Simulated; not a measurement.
# La2Zn2Si2, r2SCAN0: a self-consistent calculation at fixed positions

Program: an electronic-structure code (development build), plane waves with its own PAW datasets. The cell is a known structure type with other elements put in, at an estimated volume. It was generated, and needn't be a real material.

## Input

Lengths are in Å, energies in eV and positions fractional. Keys for the starting density, mixing and convergence are left out.

```yaml
crystal:
  lattice:
    - [4.327261, 0.0, 0.0]
    - [-2.163631, 3.74752, 0.0]
    - [0.0, 0.0, 8.273033]
  atoms:
    - { symbol: La, position: [0.0, 0.0, 0.0] }
    - { symbol: La, position: [0.0, 0.0, 0.5] }
    - { symbol: Zn, position: [0.3333, 0.6667, 0.25] }
    - { symbol: Zn, position: [0.6666, 0.3333, 0.75] }
    - { symbol: Si, position: [0.3333, 0.6667, 0.75] }
    - { symbol: Si, position: [0.6666, 0.3333, 0.25] }
kpoints:
  mp_grid: { grid: [3, 3, 1], shift: [0, 0, 0] }
magnetization:
  spin_polarized: false
scf:
  occupations: { method: cold, width: 0.0127 }
hamiltonian:
  pseudopotentials: { kind: paw }
  xc: r2scan0
basis:
  ecutwfc: 500
```

## Result

The hybrid ran on the mesh above. Its free energy and density were then corrected to a 5×5×2 mesh, by adding the change that an r2SCAN run showed between the two meshes.

- Free energy: -20459.6108 eV per cell, -3409.9351 eV per atom (its zero depends on the PAW datasets)
- Valence electrons: 54
- k-points at the start of the run: 4
- Spin: not polarised

Electrons near each atom are the smooth valence density's integral over a sphere (radii in Å: La 1.40, Zn 1.40, Si 1.40). The spheres may overlap, only waves up to 11 Å⁻¹ are summed, and the values aren't ionic charges.

| Atom | Electrons |
|---|---|
| La 1 | 8.15 |
| La 2 | 8.15 |
| Zn 3 | 11.47 |
| Zn 4 | 11.47 |
| Si 5 | 3.38 |
| Si 6 | 3.38 |

Long-wave Fourier components of the smooth valence density, as the integral over the cell of the density times exp(-iG·r), in electrons:

| h k l | d, Å | Re | Im |
|---|---|---|---|
| 0 0 2 | 4.136 | -11.5 | 0.00 |
| 0 1 0 | 3.748 | -0.41 | 0.00 |
| 1 0 0 | 3.748 | -0.43 | 0.00 |
| 1 -1 0 | 3.748 | -0.43 | 0.00 |
| 0 1 1 | 3.414 | 13.0 | 0.00 |
| 0 1 -1 | 3.414 | -13.0 | 0.00 |
| 1 0 1 | 3.414 | -13.0 | 0.00 |
| 1 0 -1 | 3.414 | 13.0 | 0.00 |
| 1 -1 1 | 3.414 | 13.0 | 0.00 |
| 1 -1 -1 | 3.414 | -13.0 | 0.00 |
| 0 1 2 | 2.777 | 15.7 | 0.00 |
| 0 1 -2 | 2.777 | 15.7 | 0.00 |
| 1 0 2 | 2.777 | 15.7 | 0.00 |
| 1 0 -2 | 2.777 | 15.7 | 0.00 |

This state isn't known to be the ground state.
